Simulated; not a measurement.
# Ba4F8, PBE: a self-consistent calculation at fixed positions

Program: an electronic-structure code (development build), plane waves with its own PAW datasets. The cell is a slab in vacuum. It was generated, and needn't be a real material.

## Input

Lengths are in Å, energies in eV and positions fractional. Keys for the starting density, mixing and convergence are left out.

```yaml
crystal:
  lattice:
    - [4.328524, 0.0, 0.0]
    - [-2.163008, 3.739162, 0.0]
    - [0.0, 0.0, 30.36902474]
  atoms:
    - { symbol: Ba, position: [0.044221, 0.976956, 0.28239104] }
    - { symbol: Ba, position: [0.328896, 0.579961, 0.41014807] }
    - { symbol: Ba, position: [0.672807, 0.256373, 0.51177687] }
    - { symbol: Ba, position: [0.056614, 0.905874, 0.62778013] }
    - { symbol: F, position: [0.341369, 0.597176, 0.31948056] }
    - { symbol: F, position: [0.69044, 0.300227, 0.43069281] }
    - { symbol: F, position: [0.046102, 0.955118, 0.54508872] }
    - { symbol: F, position: [0.347465, 0.581767, 0.66056582] }
    - { symbol: F, position: [0.961472, 0.882368, 0.37010297] }
    - { symbol: F, position: [0.378515, 0.624824, 0.48960746] }
    - { symbol: F, position: [0.644404, 0.255135, 0.60341947] }
    - { symbol: F, position: [0.049094, 0.98592, 0.71760896] }
kpoints:
  mp_grid: { grid: [5, 5, 1], shift: [0.0, 0.0, 0.0] }
magnetization:
  spin_polarized: false
scf:
  occupations: { method: fermi_dirac }
hamiltonian:
  pseudopotentials: { kind: paw }
  xc: pbe
basis:
  ecutwfc: 420
```

## Result

- Free energy: -30280.9090 eV per cell, -2523.4091 eV per atom (its zero depends on the PAW datasets)
- Energy extrapolated to zero smearing: -30280.7638 eV per cell
- Valence electrons: 96
- k-points at the start of the run: 13
- Spin: not polarised

Electrons near each atom are the smooth valence density's integral over a sphere (radii in Å: Ba 1.40, F 0.96). The spheres may overlap, only waves up to 11 Å⁻¹ are summed, and the values aren't ionic charges.

| Atom | Electrons |
|---|---|
| Ba 1 | 7.31 |
| Ba 2 | 7.43 |
| Ba 3 | 7.43 |
| Ba 4 | 7.43 |
| F 5 | 6.68 |
| F 6 | 6.75 |
| F 7 | 6.71 |
| F 8 | 6.62 |
| F 9 | 6.69 |
| F 10 | 6.75 |
| F 11 | 6.72 |
| F 12 | 6.39 |

Long-wave Fourier components of the smooth valence density, as its integral over the cell times exp(-iG·r), in electrons:

| h k l | d, Å | Re | Im |
|---|---|---|---|
| 0 0 1 | 30.369 | -65.4 | -2.81 |
| 0 0 2 | 15.184 | 9.09 | 0.48 |
| 0 0 3 | 10.123 | 16.4 | 2.34 |
| 0 0 4 | 7.592 | -5.10 | -0.03 |
| 0 0 5 | 6.074 | -7.54 | -4.23 |
| 0 0 6 | 5.061 | 3.81 | 4.18 |
| 0 0 7 | 4.338 | 1.05 | 1.03 |
| 0 0 8 | 3.796 | 5.02 | -7.82 |
| 1 0 0 | 3.747 | 4.75 | -8.81 |
| 1 -1 0 | 3.746 | 9.99 | -1.53 |
| 0 1 0 | 3.739 | 3.83 | 6.10 |
| 1 0 1 | 3.719 | 1.43 | 3.55 |
| 1 0 -1 | 3.719 | 2.47 | 0.05 |
| 1 -1 1 | 3.717 | 5.52 | 2.16 |

This state isn't known to be the ground state.
